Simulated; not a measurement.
# RhO2H, r2SCAN: a self-consistent calculation at fixed positions

Program: an electronic-structure code (development build), plane waves with its own PAW datasets. The cell is a crystal's, with a point defect. It was generated, and needn't be a real material.

## Input

Lengths are in Å, energies in eV and positions fractional. Keys for the starting density, mixing and convergence are left out.

```yaml
crystal:
  lattice:
    - [3.122584, 0.002998, -0.0379]
    - [-1.558695, 2.556457, 0.083806]
    - [-1.618696, 0.96629, 4.451459]
  atoms:
    - { symbol: Rh, position: [0.015785, 0.011626, 0.008624] }
    - { symbol: O, position: [0.396275, 0.588199, 0.223933] }
    - { symbol: H, position: [0.617082, 0.444512, 0.788023] }
    - { symbol: O, position: [0.532802, 0.507952, 0.49545] }
kpoints:
  mp_grid: { grid: [7, 7, 4], shift: [0.0, 0.5, 0.5] }
magnetization:
  spin_polarized: false
scf:
  occupations: { method: fermi_dirac }
  lower_state_search: "off"
hamiltonian:
  pseudopotentials: { kind: paw }
  xc: r2scan
basis:
  ecutwfc: 500
```

## Result

- Free energy: -7560.6650 eV per cell, -1890.1663 eV per atom (its zero depends on the PAW datasets)
- Energy extrapolated to zero smearing: -7560.6629 eV per cell
- Valence electrons: 30
- k-points at the start of the run: 98
- Spin: not polarised

Electrons near each atom are the smooth valence density's integral over a sphere (radii in Å: Rh 1.40, O 0.95, H 0.66). The spheres may overlap, only waves up to 11 Å⁻¹ are summed, and the values aren't ionic charges.

| Atom | Electrons |
|---|---|
| Rh 1 | 16.60 |
| O 2 | 6.30 |
| H 3 | 0.68 |
| O 4 | 6.20 |

Long-wave Fourier components of the smooth valence density, as its integral over the cell times exp(-iG·r), in electrons:

| h k l | d, Å | Re | Im |
|---|---|---|---|
| 0 0 1 | 4.405 | 9.28 | -5.00 |
| 1 -1 -1 | 2.633 | 1.93 | 2.57 |
| 1 0 0 | 2.618 | 2.15 | -2.10 |
| 0 1 0 | 2.485 | 1.61 | 1.31 |
| 1 0 -1 | 2.469 | 14.4 | -4.00 |
| 1 -1 0 | 2.428 | 13.8 | 2.05 |
| 0 1 1 | 2.426 | 13.6 | 1.61 |
| 0 0 2 | 2.203 | 7.68 | -1.82 |
| 1 -1 -2 | 2.123 | 8.03 | -2.21 |
| 1 0 1 | 2.081 | 7.49 | 0.12 |
| 0 1 -1 | 1.973 | 7.30 | -2.12 |
| 0 1 2 | 1.886 | 6.18 | -1.74 |
| 1 0 -2 | 1.873 | 6.26 | 1.54 |
| 1 -1 1 | 1.831 | 6.02 | -0.49 |

This state isn't known to be the ground state.
